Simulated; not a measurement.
# Rb2DyCrN6, PBE: a self-consistent calculation at fixed positions

Program: an electronic-structure code (development build), plane waves with its own PAW datasets. The cell is a slab in vacuum. It was generated, and needn't be a real material.

## Input

Lengths are in Å, energies in eV and positions fractional. Keys for the starting density, mixing and convergence are left out.

```yaml
crystal:
  lattice:
    - [5.884878, 0.0, 0.0]
    - [2.947285, -5.080473, 0.0]
    - [0.0, 0.0, 20.76449423]
  atoms:
    - { symbol: Rb, position: [0.294154, 0.292477, 0.41568801] }
    - { symbol: Rb, position: [0.960849, 0.96419, 0.52905274] }
    - { symbol: Dy, position: [0.631023, 0.627907, 0.4734897] }
    - { symbol: Cr, position: [0.300117, 0.286027, 0.59064739] }
    - { symbol: "N", position: [0.462675, 0.441878, 0.53579206] }
    - { symbol: "N", position: [0.267444, 0.808006, 0.40944075] }
    - { symbol: "N", position: [0.803669, 0.809522, 0.4110725] }
    - { symbol: "N", position: [0.980215, 0.453156, 0.53699718] }
    - { symbol: "N", position: [0.816063, 0.261413, 0.40935262] }
    - { symbol: "N", position: [0.448111, 0.990563, 0.53538012] }
kpoints:
  mp_grid: { grid: [4, 4, 1], shift: [0.0, 0.5, 0.0] }
magnetization:
  spin_polarized: false
scf:
  occupations: { method: cold, width: 0.0498 }
  lower_state_search: "off"
hamiltonian:
  pseudopotentials: { kind: paw }
  xc: pbe
efield:
  axis: 3
  dipole_correction: true
basis:
  ecutwfc: 420
```

## Result

- Free energy: -22804.1909 eV per cell, -2280.4191 eV per atom (its zero depends on the PAW datasets)
- Energy extrapolated to zero smearing: -22804.1929 eV per cell
- Valence electrons: 82
- k-points at the start of the run: 8
- Spin: not polarised

Electrons near each atom are the smooth valence density's integral over a sphere (radii in Å: Rb 1.40, Dy 1.40, Cr 1.40, N 1.02). The spheres may overlap, only waves up to 11 Å⁻¹ are summed, and the values aren't ionic charges.

| Atom | Electrons |
|---|---|
| Rb 1 | 7.52 |
| Rb 2 | 7.54 |
| Dy 3 | 18.31 |
| Cr 4 | 13.61 |
| N 5 | 4.55 |
| N 6 | 4.28 |
| N 7 | 4.30 |
| N 8 | 4.56 |
| N 9 | 4.27 |
| N 10 | 4.59 |

Long-wave Fourier components of the smooth valence density, as its integral over the cell times exp(-iG·r), in electrons:

| h k l | d, Å | Re | Im |
|---|---|---|---|
| 0 0 1 | 20.765 | -74.5 | -3.43 |
| 0 0 2 | 10.382 | 54.9 | 5.19 |
| 0 0 3 | 6.921 | -29.7 | -4.48 |
| 0 0 4 | 5.191 | 6.75 | 1.77 |
| 1 1 0 | 5.095 | -10.7 | -6.27 |
| 1 0 0 | 5.090 | -11.6 | -1.77 |
| 0 1 0 | 5.080 | -10.5 | -3.12 |
| 1 1 1 | 4.948 | 3.90 | 2.39 |
| 1 1 -1 | 4.948 | 14.2 | 12.0 |
| 1 0 1 | 4.944 | 17.9 | -0.49 |
| 1 0 -1 | 4.944 | 4.16 | 0.37 |
| 0 1 1 | 4.935 | 17.2 | 1.20 |
| 0 1 -1 | 4.935 | 2.90 | 1.20 |
| 1 1 2 | 4.574 | 4.62 | -1.71 |

This state isn't known to be the ground state.
